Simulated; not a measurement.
# La2Si4Al2, r2SCAN +U: a self-consistent calculation at fixed positions

Program: an electronic-structure code (development build), plane waves with its own PAW datasets. The cell is strained, with displaced atoms. It was generated, and needn't be a real material.

## Input

Lengths are in Å, energies in eV and positions fractional. Keys for the starting density, mixing and convergence are left out.

```yaml
crystal:
  lattice:
    - [2.04322, 3.602154, 0.097949]
    - [-2.10946, 3.640397, 0.132192]
    - [-0.093336, 0.362168, 11.837143]
  atoms:
    - { symbol: La, position: [0.942331, 0.037598, 0.196831] }
    - { symbol: La, position: [0.984366, 0.066851, 0.804748] }
    - { symbol: Si, position: [0.317032, 0.336814, 0.001247] }
    - { symbol: Si, position: [0.58016, 0.704557, 0.9907] }
    - { symbol: Si, position: [0.295388, 0.371181, 0.342121] }
    - { symbol: Si, position: [0.671627, 0.60116, 0.646168] }
    - { symbol: Al, position: [0.332542, 0.317509, 0.573458] }
    - { symbol: Al, position: [0.630316, 0.68282, 0.405916] }
kpoints:
  mp_grid: { grid: [5, 5, 2], shift: [0.0, 0.5, 0.0] }
magnetization:
  spin_polarized: false
scf:
  occupations: { method: fermi_dirac, width: 0.0536 }
  lower_state_search: "off"
hamiltonian:
  pseudopotentials: { kind: paw }
  xc: r2scan
  hubbard:
    projectors: all-electron-ortho-atomic
    sites: [{ species: La, l: f, u_eff: 6.81 }]
basis:
  ecutwfc: 500
```

## Result

- Free energy: -16168.5513 eV per cell, -2021.0689 eV per atom (its zero depends on the PAW datasets)
- Energy extrapolated to zero smearing: -16168.5376 eV per cell
- Valence electrons: 44
- k-points at the start of the run: 26
- Spin: not polarised

Electrons near each atom are the smooth valence density's integral over a sphere (radii in Å: La 1.40, Si 1.40, Al 1.40). The spheres may overlap, only waves up to 11 Å⁻¹ are summed, and the values aren't ionic charges.

| Atom | Electrons |
|---|---|
| La 1 | 8.24 |
| La 2 | 8.25 |
| Si 3 | 3.48 |
| Si 4 | 3.48 |
| Si 5 | 3.54 |
| Si 6 | 3.50 |
| Al 7 | 2.05 |
| Al 8 | 2.07 |

Eigenvalues of the Hubbard occupation matrices (for one spin):

- La 1 4f: 0.00 0.00 0.00 0.00 0.01 0.01 0.01
- La 2 4f: 0.00 0.00 0.00 0.01 0.01 0.01 0.01

Long-wave Fourier components of the smooth valence density, as the integral over the cell of the density times exp(-iG·r), in electrons:

| h k l | d, Å | Re | Im |
|---|---|---|---|
| 0 0 1 | 11.819 | 5.23 | -0.31 |
| 0 0 2 | 5.909 | -6.90 | 0.52 |
| 0 0 3 | 3.939 | -2.23 | 0.92 |
| 0 1 0 | 3.628 | 5.13 | -3.46 |
| 1 1 0 | 3.616 | 6.87 | -1.62 |
| 1 0 0 | 3.574 | 5.44 | 1.35 |
| 1 1 1 | 3.519 | 7.35 | -0.09 |
| 0 1 1 | 3.513 | 3.65 | -1.19 |
| 1 0 1 | 3.437 | 1.99 | 0.26 |
| 0 1 -1 | 3.426 | 4.01 | -0.36 |
| 1 0 -1 | 3.404 | 3.15 | 0.06 |
| 1 1 -1 | 3.399 | -0.68 | -0.56 |
| 1 1 2 | 3.173 | -7.56 | 0.02 |
| 0 1 2 | 3.155 | -5.92 | 2.35 |

This state isn't known to be the ground state.
